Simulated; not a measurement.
# F3La, PBE: a self-consistent calculation at fixed positions

Program: an electronic-structure code (development build), plane waves with its own PAW datasets. The cell is strained, with displaced atoms. It was generated, and needn't be a real material.

## Input

Lengths are in Å, energies in eV and positions fractional. Keys for the starting density, mixing and convergence are left out.

```yaml
crystal:
  lattice:
    - [-0.016933, 3.648244, -0.000931]
    - [3.759743, -0.016933, 0.072385]
    - [1.808257, 1.816467, -3.309303]
  atoms:
    - { symbol: F, position: [0.240678, 0.687927, 0.562802] }
    - { symbol: F, position: [0.77512, 0.299418, 0.516587] }
    - { symbol: La, position: [0.944004, 0.94113, 0.025756] }
    - { symbol: F, position: [0.450241, 0.504842, 0.972257] }
kpoints:
  mp_grid: { grid: [6, 5, 5], shift: [0.5, 0.5, 0.0] }
magnetization:
  spin_polarized: false
scf:
  occupations: { method: fermi_dirac }
  lower_state_search: "off"
hamiltonian:
  pseudopotentials: { kind: paw }
  xc: pbe
basis:
  ecutwfc: 420
```

## Result

- Free energy: -8681.3452 eV per cell, -2170.3363 eV per atom (its zero depends on the PAW datasets)
- Energy extrapolated to zero smearing: -8681.3452 eV per cell
- Valence electrons: 32
- k-points at the start of the run: 75
- Spin: not polarised

Electrons near each atom are the smooth valence density's integral over a sphere (radii in Å: F 0.96, La 1.40). The spheres may overlap, only waves up to 11 Å⁻¹ are summed, and the values aren't ionic charges.

| Atom | Electrons |
|---|---|
| F 1 | 6.78 |
| F 2 | 6.78 |
| La 3 | 8.20 |
| F 4 | 6.76 |

Long-wave Fourier components of the smooth valence density, as its integral over the cell times exp(-iG·r), in electrons:

| h k l | d, Å | Re | Im |
|---|---|---|---|
| 0 0 1 | 3.343 | -0.72 | 3.05 |
| 0 1 0 | 3.330 | -5.38 | 1.74 |
| 0 1 1 | 3.224 | 1.01 | -0.35 |
| 1 0 1 | 3.203 | -0.27 | -1.94 |
| 1 0 0 | 3.202 | 0.00 | -0.28 |
| 1 -1 0 | 2.630 | -1.87 | 2.55 |
| 1 1 1 | 2.606 | -2.10 | 6.35 |
| 1 -1 1 | 2.094 | 12.8 | -0.82 |
| 1 1 0 | 2.082 | 12.8 | 2.20 |
| 1 -1 -1 | 2.040 | 13.7 | 2.24 |
| 1 1 2 | 2.030 | 11.8 | -0.94 |
| 0 1 -1 | 1.950 | 0.88 | 2.50 |
| 1 0 2 | 1.902 | -2.97 | -1.57 |
| 1 0 -1 | 1.902 | -4.56 | -0.33 |

This state isn't known to be the ground state.
